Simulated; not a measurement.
# ReAu2Sb6, PBE: a self-consistent calculation at fixed positions

Program: an electronic-structure code (development build), plane waves with its own PAW datasets. The cell is a known structure type with other elements put in, at an estimated volume. It was generated, and needn't be a real material.

## Input

Lengths are in Å, energies in eV and positions fractional. Keys for the starting density, mixing and convergence are left out.

```yaml
crystal:
  lattice:
    - [6.708048, 0.0, 0.0]
    - [-3.354024, 5.809345, 0.0]
    - [-3.354024, 1.936448, 5.691324]
  atoms:
    - { symbol: Re, position: [0.5, 0.5, 0.5001] }
    - { symbol: Au, position: [0.7657, 0.2343, 0.297] }
    - { symbol: Au, position: [0.2343, 0.7657, 0.703] }
    - { symbol: Sb, position: [0.37217, 0.26833, 0.25641] }
    - { symbol: Sb, position: [0.73167, 0.84743, 0.25641] }
    - { symbol: Sb, position: [0.15257, 0.62783, 0.25641] }
    - { symbol: Sb, position: [0.62783, 0.73167, 0.74359] }
    - { symbol: Sb, position: [0.26833, 0.15257, 0.74359] }
    - { symbol: Sb, position: [0.84743, 0.37217, 0.74359] }
kpoints:
  mp_grid: { grid: [4, 4, 3], shift: [0.0, 0.0, 0.5] }
magnetization:
  spin_polarized: false
scf:
  occupations: { method: fermi_dirac }
  lower_state_search: "off"
hamiltonian:
  pseudopotentials: { kind: paw }
  xc: pbe
basis:
  ecutwfc: 420
```

## Result

- Free energy: -76067.3809 eV per cell, -8451.9312 eV per atom (its zero depends on the PAW datasets)
- Energy extrapolated to zero smearing: -76067.2851 eV per cell
- Valence electrons: 143
- k-points at the start of the run: 26
- Spin: not polarised

Electrons near each atom are the smooth valence density's integral over a sphere (radii in Å: Re 1.40, Au 1.40, Sb 1.40). The spheres may overlap, only waves up to 11 Å⁻¹ are summed, and the values aren't ionic charges.

| Atom | Electrons |
|---|---|
| Re 1 | 14.81 |
| Au 2 | 17.96 |
| Au 3 | 17.96 |
| Sb 4 | 13.22 |
| Sb 5 | 13.22 |
| Sb 6 | 13.22 |
| Sb 7 | 13.22 |
| Sb 8 | 13.22 |
| Sb 9 | 13.22 |

Long-wave Fourier components of the smooth valence density, as its integral over the cell times exp(-iG·r), in electrons:

| h k l | d, Å | Re | Im |
|---|---|---|---|
| 0 0 1 | 5.691 | -25.2 | 0.01 |
| 0 1 0 | 5.500 | -15.1 | 0.00 |
| 1 0 0 | 5.500 | -15.1 | 0.00 |
| 1 -1 -1 | 5.500 | -15.1 | -0.01 |
| 0 1 1 | 4.803 | -5.56 | -0.01 |
| 1 0 -1 | 4.803 | -5.56 | 0.01 |
| 1 -1 0 | 4.803 | -5.55 | 0.00 |
| 0 1 -1 | 3.440 | 23.2 | 0.01 |
| 1 0 1 | 3.440 | 23.2 | -0.01 |
| 1 -1 -2 | 3.440 | 23.3 | 0.01 |
| 1 1 0 | 3.354 | 9.52 | 0.00 |
| 1 -2 -1 | 3.354 | 9.52 | 0.01 |
| 2 -1 -1 | 3.354 | 9.52 | 0.01 |
| 0 1 2 | 2.944 | 5.95 | 0.01 |

This state isn't known to be the ground state.
